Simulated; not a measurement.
# V4O6, a composed functional: a self-consistent calculation at fixed positions

Program: an electronic-structure code (development build), plane waves with its own PAW datasets. The cell is strained, with displaced atoms. It was generated, and needn't be a real material.

## Input

Lengths are in Å, energies in eV and positions fractional. Keys for the starting density, mixing and convergence are left out.

```yaml
crystal:
  lattice:
    - [5.35735297, 0.00236847, -0.00465725]
    - [3.16448672, 4.32829828, 0.00052371]
    - [3.15979401, 1.61056629, 4.01439854]
  atoms:
    - { symbol: V, position: [0.11738274, 0.10597741, 0.07376232] }
    - { symbol: V, position: [0.40157196, 0.38679896, 0.41583545] }
    - { symbol: V, position: [0.91956815, 0.90349684, 0.87668448] }
    - { symbol: V, position: [0.60429618, 0.59412657, 0.60128343] }
    - { symbol: O, position: [0.70572647, 0.79484905, 0.24728997] }
    - { symbol: O, position: [0.28446527, 0.67128692, 0.79408575] }
    - { symbol: O, position: [0.82415763, 0.25307142, 0.68666735] }
    - { symbol: O, position: [0.29763495, 0.22683196, 0.72416029] }
    - { symbol: O, position: [0.76457441, 0.31070242, 0.15913109] }
    - { symbol: O, position: [0.18809112, 0.73139169, 0.32136048] }
kpoints:
  mp_grid: { grid: [3, 3, 3], shift: [0, 0, 0] }
magnetization:
  spin_polarized: false
scf:
  occupations: { method: fermi_dirac }
hamiltonian:
  pseudopotentials: { kind: paw }
  xc: { exchange: pbe, correlation: pbe, exx: { coeff: 0.408 } }
basis:
  ecutwfc: 420
```

## Result

The hybrid ran on the mesh above. Its free energy and density were then corrected to a 5×5×5 mesh, by adding the change that a PBE run showed between the two meshes.

- Free energy: -15009.9504 eV per cell, -1500.9950 eV per atom (its zero depends on the PAW datasets)
- Valence electrons: 88
- k-points at the start of the run: 14
- Spin: not polarised

Electrons near each atom are the smooth valence density's integral over a sphere (radii in Å: V 1.40, O 0.95). The spheres may overlap, only waves up to 11 Å⁻¹ are summed, and the values aren't ionic charges.

| Atom | Electrons |
|---|---|
| V 1 | 17.56 |
| V 2 | 18.81 |
| V 3 | 17.36 |
| V 4 | 18.97 |
| O 5 | 6.54 |
| O 6 | 6.98 |
| O 7 | 6.83 |
| O 8 | 7.54 |
| O 9 | 6.50 |
| O 10 | 6.52 |

Long-wave Fourier components of the smooth valence density, as its integral over the cell times exp(-iG·r), in electrons:

| h k l | d, Å | Re | Im |
|---|---|---|---|
| 1 1 1 | 4.569 | 1.12 | -0.16 |
| 1 0 0 | 4.018 | 0.84 | -1.54 |
| 0 0 1 | 4.016 | -1.30 | 3.92 |
| 0 1 0 | 4.015 | -2.63 | -1.78 |
| 0 1 1 | 3.585 | 21.2 | -0.85 |
| 1 1 0 | 3.583 | 19.1 | -0.68 |
| 1 0 1 | 3.576 | 21.1 | 1.10 |
| 1 2 1 | 2.657 | -32.1 | -0.29 |
| 2 1 1 | 2.655 | -31.3 | 1.14 |
| 1 1 2 | 2.654 | -30.5 | -1.49 |
| 1 0 -1 | 2.427 | 19.0 | -0.47 |
| 1 -1 0 | 2.425 | 21.6 | 0.22 |
| 0 1 -1 | 2.424 | 19.0 | -0.85 |
| 1 2 2 | 2.297 | -0.11 | -1.86 |

This state isn't known to be the ground state.
